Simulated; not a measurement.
# AuAl2, PBE: a self-consistent calculation at fixed positions

Program: an electronic-structure code (development build), plane waves with its own PAW datasets. The cell matches entry 9008999 of the Crystallography Open Database, at 1.004 times its volume per atom.

## Input

Lengths are in Å, energies in eV and positions fractional. Keys for the starting density, mixing and convergence are left out.

```yaml
crystal:
  lattice:
    - [0.0, 3.00443169, 3.00443169]
    - [3.00443169, 0.0, 3.00443169]
    - [3.00443169, 3.00443169, 0.0]
  atoms:
    - { symbol: Au, position: [0.0, 0.0, 0.0] }
    - { symbol: Al, position: [0.25, 0.25, 0.25] }
    - { symbol: Al, position: [0.75, 0.75, 0.75] }
kpoints:
  mp_grid: { grid: [5, 5, 5], shift: [0.0, 0.0, 0.0] }
magnetization:
  spin_polarized: false
scf:
  occupations: { method: fermi_dirac }
  lower_state_search: "off"
hamiltonian:
  pseudopotentials: { kind: paw }
  xc: pbe
basis:
  ecutwfc: 420
```

## Result

- Free energy: -14225.6652 eV per cell, -4741.8884 eV per atom (its zero depends on the PAW datasets)
- Energy extrapolated to zero smearing: -14225.6547 eV per cell
- Valence electrons: 25
- k-points at the start of the run: 10
- Spin: not polarised

Electrons near each atom are the smooth valence density's integral over a sphere (radii in Å: Au 1.40, Al 1.40). The spheres may overlap, only waves up to 11 Å⁻¹ are summed, and the values aren't ionic charges.

| Atom | Electrons |
|---|---|
| Au 1 | 18.21 |
| Al 2 | 2.20 |
| Al 3 | 2.20 |

Long-wave Fourier components of the smooth valence density, as its integral over the cell times exp(-iG·r), in electrons:

| h k l | d, Å | Re | Im |
|---|---|---|---|
| 0 0 1 | 3.469 | 13.1 | 0.00 |
| 0 1 0 | 3.469 | 13.1 | 0.00 |
| 1 0 0 | 3.469 | 13.1 | 0.00 |
| 1 1 1 | 3.469 | 13.1 | 0.00 |
| 0 1 1 | 3.004 | 10.7 | 0.00 |
| 1 0 1 | 3.004 | 10.7 | 0.00 |
| 1 1 0 | 3.004 | 10.7 | 0.00 |
| 0 1 -1 | 2.124 | 7.46 | 0.00 |
| 1 0 -1 | 2.124 | 7.46 | 0.00 |
| 1 1 2 | 2.124 | 7.46 | 0.00 |
| 1 2 1 | 2.124 | 7.46 | 0.00 |
| 1 -1 0 | 2.124 | 7.46 | 0.00 |
| 2 1 1 | 2.124 | 7.46 | 0.00 |
| 1 1 -1 | 1.812 | 5.71 | 0.00 |

This state isn't known to be the ground state.
